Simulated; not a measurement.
# MnAuSb, PBE: a self-consistent calculation at fixed positions

Program: an electronic-structure code (development build), plane waves with its own PAW datasets. The cell is strained, with displaced atoms. It was generated, and needn't be a real material.

## Input

Lengths are in Å, energies in eV and positions fractional. Keys for the starting density, mixing and convergence are left out.

```yaml
crystal:
  lattice:
    - [0.017739, 3.081054, 3.085049]
    - [3.145947, -0.026152, 3.128939]
    - [3.126145, 3.105143, -0.00635]
  atoms:
    - { symbol: Mn, position: [0.524431, 0.501439, 0.533965] }
    - { symbol: Au, position: [0.215593, 0.305197, 0.273137] }
    - { symbol: Sb, position: [0.928848, 0.999266, 0.035562] }
kpoints:
  mp_grid: { grid: [5, 5, 5], shift: [0.0, 0.0, 0.5] }
magnetization:
  spin_polarized: false
scf:
  occupations: { method: fermi_dirac }
  lower_state_search: "off"
hamiltonian:
  pseudopotentials: { kind: paw }
  xc: pbe
basis:
  ecutwfc: 420
```

## Result

- Free energy: -23529.9495 eV per cell, -7843.3165 eV per atom (its zero depends on the PAW datasets)
- Energy extrapolated to zero smearing: -23529.8125 eV per cell
- Valence electrons: 49
- k-points at the start of the run: 63
- Spin: not polarised

Electrons near each atom are the smooth valence density's integral over a sphere (radii in Å: Mn 1.40, Au 1.40, Sb 1.40). The spheres may overlap, only waves up to 11 Å⁻¹ are summed, and the values aren't ionic charges.

| Atom | Electrons |
|---|---|
| Mn 1 | 14.36 |
| Au 2 | 18.19 |
| Sb 3 | 13.26 |

Long-wave Fourier components of the smooth valence density, as its integral over the cell times exp(-iG·r), in electrons:

| h k l | d, Å | Re | Im |
|---|---|---|---|
| 0 1 0 | 3.631 | -5.94 | -12.5 |
| 0 0 1 | 3.600 | -3.30 | -13.1 |
| 1 1 1 | 3.590 | 2.83 | 19.4 |
| 1 0 0 | 3.563 | 0.61 | -6.86 |
| 0 1 1 | 3.127 | 8.67 | 1.40 |
| 1 1 0 | 3.110 | 6.72 | 3.79 |
| 1 0 1 | 3.106 | 6.76 | -2.70 |
| 1 2 1 | 2.218 | 20.8 | -6.43 |
| 0 1 -1 | 2.216 | 22.6 | 1.50 |
| 1 -1 0 | 2.204 | 21.0 | 5.96 |
| 1 1 2 | 2.203 | 20.9 | -7.92 |
| 1 0 -1 | 2.192 | 20.9 | 7.36 |
| 2 1 1 | 2.180 | 20.1 | -0.62 |
| 0 2 1 | 1.893 | 3.12 | 4.64 |

This state isn't known to be the ground state.
